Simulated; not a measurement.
# Ge8Cu6, PBE: a self-consistent calculation at fixed positions

Program: an electronic-structure code (development build), plane waves with its own PAW datasets. The cell is a known structure type with other elements put in, then strained and with its atoms displaced. It was generated, and needn't be a real material.

## Input

Lengths are in Å, energies in eV and positions fractional. Keys for the starting density, mixing and convergence are left out.

```yaml
crystal:
  lattice:
    - [-3.744033, 3.493832, 3.609804]
    - [3.807972, -3.706429, 3.886339]
    - [3.911293, 3.873689, -3.8224]
  atoms:
    - { symbol: Ge, position: [0.161519, 0.163957, 0.166514] }
    - { symbol: Ge, position: [0.821084, 0.473559, 0.991251] }
    - { symbol: Ge, position: [0.50685, 0.017413, 0.336258] }
    - { symbol: Ge, position: [0.975724, 0.82661, 0.489418] }
    - { symbol: Ge, position: [0.345828, 0.509303, 0.014618] }
    - { symbol: Ge, position: [0.66407, 0.686945, 0.690987] }
    - { symbol: Ge, position: [0.020833, 0.32516, 0.483527] }
    - { symbol: Ge, position: [0.500729, 0.981048, 0.84442] }
    - { symbol: Cu, position: [0.235671, 0.628805, 0.362045] }
    - { symbol: Cu, position: [0.404063, 0.272437, 0.657196] }
    - { symbol: Cu, position: [0.736364, 0.881782, 0.134924] }
    - { symbol: Cu, position: [0.124592, 0.731815, 0.871645] }
    - { symbol: Cu, position: [0.612497, 0.383533, 0.267396] }
    - { symbol: Cu, position: [0.887044, 0.134, 0.767151] }
kpoints:
  mp_grid: { grid: [4, 4, 4], shift: [0.5, 0.5, 0.5] }
magnetization:
  spin_polarized: false
scf:
  occupations: { method: fermi_dirac }
  lower_state_search: "off"
hamiltonian:
  pseudopotentials: { kind: paw }
  xc: pbe
basis:
  ecutwfc: 420
```

## Result

- Free energy: -74106.6505 eV per cell, -5293.3322 eV per atom (its zero depends on the PAW datasets)
- Energy extrapolated to zero smearing: -74106.5793 eV per cell
- Valence electrons: 226
- k-points at the start of the run: 32
- Spin: not polarised

Electrons near each atom are the smooth valence density's integral over a sphere (radii in Å: Ge 1.40, Cu 1.40). The spheres may overlap, only waves up to 11 Å⁻¹ are summed, and the values aren't ionic charges.

| Atom | Electrons |
|---|---|
| Ge 1 | 13.03 |
| Ge 2 | 13.03 |
| Ge 3 | 13.03 |
| Ge 4 | 12.90 |
| Ge 5 | 13.06 |
| Ge 6 | 13.03 |
| Ge 7 | 13.01 |
| Ge 8 | 13.03 |
| Cu 9 | 18.70 |
| Cu 10 | 18.71 |
| Cu 11 | 18.87 |
| Cu 12 | 18.64 |
| Cu 13 | 18.71 |
| Cu 14 | 18.75 |

Long-wave Fourier components of the smooth valence density, as its integral over the cell times exp(-iG·r), in electrons:

| h k l | d, Å | Re | Im |
|---|---|---|---|
| 0 0 1 | 5.446 | 4.92 | -1.27 |
| 0 1 0 | 5.423 | -3.27 | -0.63 |
| 0 1 -1 | 5.404 | 0.45 | 0.90 |
| 1 0 -1 | 5.322 | -0.37 | 0.19 |
| 1 -1 0 | 5.206 | 0.25 | 5.79 |
| 1 0 0 | 5.101 | -3.61 | 2.36 |
| 1 -1 -1 | 3.856 | -3.82 | 4.02 |
| 1 1 -1 | 3.743 | -0.36 | -6.56 |
| 1 -1 1 | 3.676 | -1.31 | 4.98 |
| 1 0 -2 | 3.168 | 8.45 | -25.9 |
| 0 1 1 | 3.143 | 1.39 | 20.2 |
| 0 1 -2 | 3.132 | -0.18 | 23.8 |
| 1 1 -2 | 3.128 | -0.61 | -27.8 |
| 0 2 -1 | 3.119 | 5.42 | 26.2 |

This state isn't known to be the ground state.
